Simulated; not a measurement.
# Pt4As8, PBE: a self-consistent calculation at fixed positions

Program: an electronic-structure code (development build), plane waves with its own PAW datasets. The cell is a known structure type with other elements put in, at an estimated volume. It was generated, and needn't be a real material.

## Input

Lengths are in Å, energies in eV and positions fractional. Keys for the starting density, mixing and convergence are left out.

```yaml
crystal:
  lattice:
    - [5.999342, 0.0, 0.0]
    - [0.0, 5.999342, 0.0]
    - [0.0, 0.0, 5.999342]
  atoms:
    - { symbol: Pt, position: [0.0, 0.0, 0.0] }
    - { symbol: Pt, position: [0.5, 0.0, 0.5] }
    - { symbol: Pt, position: [0.5, 0.5, 0.0] }
    - { symbol: Pt, position: [0.0, 0.5, 0.5] }
    - { symbol: As, position: [0.38, 0.38, 0.38] }
    - { symbol: As, position: [0.12, 0.62, 0.88] }
    - { symbol: As, position: [0.88, 0.12, 0.62] }
    - { symbol: As, position: [0.62, 0.88, 0.12] }
    - { symbol: As, position: [0.62, 0.62, 0.62] }
    - { symbol: As, position: [0.88, 0.38, 0.12] }
    - { symbol: As, position: [0.12, 0.88, 0.38] }
    - { symbol: As, position: [0.38, 0.12, 0.88] }
kpoints:
  mp_grid: { grid: [3, 3, 3], shift: [0.5, 0.5, 0.5] }
magnetization:
  spin_polarized: false
scf:
  occupations: { method: fermi_dirac }
  lower_state_search: "off"
hamiltonian:
  pseudopotentials: { kind: paw }
  xc: pbe
basis:
  ecutwfc: 420
```

## Result

- Free energy: -88947.2614 eV per cell, -7412.2718 eV per atom (its zero depends on the PAW datasets)
- Energy extrapolated to zero smearing: -88947.2554 eV per cell
- Valence electrons: 192
- k-points at the start of the run: 4
- Spin: not polarised

Electrons near each atom are the smooth valence density's integral over a sphere (radii in Å: Pt 1.40, As 1.40). The spheres may overlap, only waves up to 11 Å⁻¹ are summed, and the values aren't ionic charges.

| Atom | Electrons |
|---|---|
| Pt 1 | 17.27 |
| Pt 2 | 17.27 |
| Pt 3 | 17.27 |
| Pt 4 | 17.27 |
| As 5 | 14.26 |
| As 6 | 14.26 |
| As 7 | 14.26 |
| As 8 | 14.26 |
| As 9 | 14.26 |
| As 10 | 14.26 |
| As 11 | 14.26 |
| As 12 | 14.26 |

Long-wave Fourier components of the smooth valence density, as its integral over the cell times exp(-iG·r), in electrons:

| h k l | d, Å | Re | Im |
|---|---|---|---|
| 1 1 1 | 3.464 | 14.9 | 0.00 |
| 1 1 -1 | 3.464 | 14.9 | 0.00 |
| 1 -1 1 | 3.464 | 14.9 | 0.00 |
| 1 -1 -1 | 3.464 | 14.9 | 0.00 |
| 0 0 2 | 3.000 | 48.4 | 0.00 |
| 0 2 0 | 3.000 | 48.4 | 0.00 |
| 2 0 0 | 3.000 | 48.4 | 0.00 |
| 0 2 1 | 2.683 | 50.5 | 0.00 |
| 0 2 -1 | 2.683 | -50.5 | 0.00 |
| 1 0 2 | 2.683 | 50.5 | 0.00 |
| 1 0 -2 | 2.683 | -50.5 | 0.00 |
| 2 1 0 | 2.683 | 50.5 | 0.00 |
| 2 -1 0 | 2.683 | -50.5 | 0.00 |
| 1 1 2 | 2.449 | -34.3 | 0.00 |

This state isn't known to be the ground state.
